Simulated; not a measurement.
# Ce4Se3O4, PBE: a self-consistent calculation at fixed positions

Program: an electronic-structure code (development build), plane waves with its own PAW datasets. The cell is strained, with displaced atoms. It was generated, and needn't be a real material.

## Input

Lengths are in Å, energies in eV and positions fractional. Keys for the starting density, mixing and convergence are left out.

```yaml
crystal:
  lattice:
    - [-8.582762, 0.082124, -0.07194]
    - [0.039049, -3.994008, 0.02501]
    - [0.035266, 1.956945, 6.454193]
  atoms:
    - { symbol: Ce, position: [0.005178, 0.017461, 0.006296] }
    - { symbol: Ce, position: [0.483001, 0.023652, 0.025672] }
    - { symbol: Ce, position: [0.745019, 0.670978, 0.387506] }
    - { symbol: Ce, position: [0.238612, 0.715568, 0.361383] }
    - { symbol: Se, position: [0.642069, 0.380762, 0.724136] }
    - { symbol: Se, position: [0.338871, 0.335115, 0.727467] }
    - { symbol: Se, position: [0.992498, 0.292106, 0.62114] }
    - { symbol: O, position: [0.783061, 0.04061, 0.188314] }
    - { symbol: O, position: [0.239829, 0.121749, 0.190535] }
    - { symbol: O, position: [0.030065, 0.599357, 0.197687] }
    - { symbol: O, position: [0.500633, 0.627468, 0.227716] }
kpoints:
  mp_grid: { grid: [2, 5, 3], shift: [0.0, 0.0, 0.0] }
magnetization:
  spin_polarized: false
scf:
  occupations: { method: fermi_dirac }
  lower_state_search: "off"
hamiltonian:
  pseudopotentials: { kind: paw }
  xc: pbe
basis:
  ecutwfc: 420
```

## Result

- Free energy: -44998.4073 eV per cell, -4090.7643 eV per atom (its zero depends on the PAW datasets)
- Energy extrapolated to zero smearing: -44997.9360 eV per cell
- Valence electrons: 120
- k-points at the start of the run: 16
- Spin: not polarised

Electrons near each atom are the smooth valence density's integral over a sphere (radii in Å: Ce 1.40, Se 1.40, O 0.95). The spheres may overlap, only waves up to 11 Å⁻¹ are summed, and the values aren't ionic charges.

| Atom | Electrons |
|---|---|
| Ce 1 | 9.39 |
| Ce 2 | 9.37 |
| Ce 3 | 9.33 |
| Ce 4 | 9.57 |
| Se 5 | 15.06 |
| Se 6 | 15.06 |
| Se 7 | 15.01 |
| O 8 | 5.66 |
| O 9 | 5.74 |
| O 10 | 5.74 |
| O 11 | 5.68 |

Long-wave Fourier components of the smooth valence density, as its integral over the cell times exp(-iG·r), in electrons:

| h k l | d, Å | Re | Im |
|---|---|---|---|
| 1 0 0 | 8.581 | -0.42 | -2.95 |
| 0 0 1 | 6.466 | -2.69 | 2.11 |
| 1 0 -1 | 5.206 | -4.52 | 3.67 |
| 1 0 1 | 5.123 | -7.83 | -9.63 |
| 2 0 0 | 4.290 | 4.54 | -0.75 |
| 0 1 0 | 3.829 | -9.54 | -19.3 |
| 0 1 -1 | 3.802 | -15.7 | 17.8 |
| 2 0 -1 | 3.603 | 12.3 | -6.12 |
| 2 0 1 | 3.548 | 9.79 | 8.29 |
| 1 -1 0 | 3.527 | 9.46 | -0.51 |
| 1 -1 1 | 3.494 | 7.35 | 2.41 |
| 1 1 0 | 3.466 | 3.28 | -3.98 |
| 1 1 -1 | 3.459 | 0.85 | 3.93 |
| 0 0 2 | 3.233 | -26.4 | -20.8 |

This state isn't known to be the ground state.
